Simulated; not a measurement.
# Nb2Br8, a composed functional: a self-consistent calculation at fixed positions

Program: an electronic-structure code (development build), plane waves with its own PAW datasets. The cell is a known structure type with other elements put in, at an estimated volume. It was generated, and needn't be a real material. It carries a charge of -1 e.

## Input

Lengths are in Å, energies in eV and positions fractional. Keys for the starting density, mixing and convergence are left out.

```yaml
crystal:
  lattice:
    - [6.492705, 0.0, 0.0]
    - [0.0, 7.570204, 0.0]
    - [-2.076639, 0.0, 6.013936]
  atoms:
    - { symbol: Nb, position: [0.5, 0.33737, 0.25] }
    - { symbol: Nb, position: [0.5, 0.66263, 0.75] }
    - { symbol: Br, position: [0.2742, 0.6063, 0.0029] }
    - { symbol: Br, position: [0.7258, 0.6063, 0.4971] }
    - { symbol: Br, position: [0.7258, 0.3937, 0.9971] }
    - { symbol: Br, position: [0.2742, 0.3937, 0.5029] }
    - { symbol: Br, position: [0.2443, 0.1375, 0.0233] }
    - { symbol: Br, position: [0.7557, 0.1375, 0.4767] }
    - { symbol: Br, position: [0.7557, 0.8625, 0.9767] }
    - { symbol: Br, position: [0.2443, 0.8625, 0.5233] }
kpoints:
  mp_grid: { grid: [2, 2, 2], shift: [0, 0, 0] }
magnetization:
  spin_polarized: false
scf:
  occupations: { method: fermi_dirac }
hamiltonian:
  pseudopotentials: { kind: paw }
  xc:
    exchange: pbe
    correlation: pbe
    exx: { coeff: 0.4, omega: 0.214 }
total_charge: -1
basis:
  ecutwfc: 420
```

## Result

The hybrid ran on the mesh above. Its free energy and density were then corrected to a 3×3×3 mesh, by adding the change that a PBE run showed between the two meshes.

- Free energy: -31403.1266 eV per cell, -3140.3127 eV per atom (its zero depends on the PAW datasets)
- Valence electrons: 83
- k-points at the start of the run: 8
- Spin: not polarised

Electrons near each atom are the smooth valence density's integral over a sphere (radii in Å: Nb 1.40, Br 1.40). The spheres may overlap, only waves up to 11 Å⁻¹ are summed, and the values aren't ionic charges.

| Atom | Electrons |
|---|---|
| Nb 1 | 11.45 |
| Nb 2 | 11.45 |
| Br 3 | 6.24 |
| Br 4 | 6.24 |
| Br 5 | 6.24 |
| Br 6 | 6.24 |
| Br 7 | 6.24 |
| Br 8 | 6.24 |
| Br 9 | 6.24 |
| Br 10 | 6.24 |

Long-wave Fourier components of the smooth valence density, as the integral over the cell of the density times exp(-iG·r), in electrons:

| h k l | d, Å | Re | Im |
|---|---|---|---|
| 0 1 0 | 7.570 | -15.2 | 0.00 |
| 1 0 0 | 6.137 | -24.1 | 0.00 |
| 1 1 0 | 4.767 | 12.7 | 0.00 |
| 1 -1 0 | 4.767 | 12.7 | 0.00 |
| 0 1 1 | 4.709 | -18.2 | 0.00 |
| 0 1 -1 | 4.709 | 18.2 | 0.00 |
| 1 1 -1 | 4.305 | -17.9 | 0.00 |
| 1 -1 -1 | 4.305 | 17.9 | 0.00 |
| 0 2 0 | 3.785 | -6.51 | 0.00 |
| 1 1 1 | 3.346 | 10.4 | 0.00 |
| 1 -1 1 | 3.346 | -10.4 | 0.00 |
| 1 2 0 | 3.222 | 6.13 | 0.00 |
| 1 -2 0 | 3.222 | 6.13 | 0.00 |
| 0 2 1 | 3.203 | 10.8 | 0.00 |

This state isn't known to be the ground state.
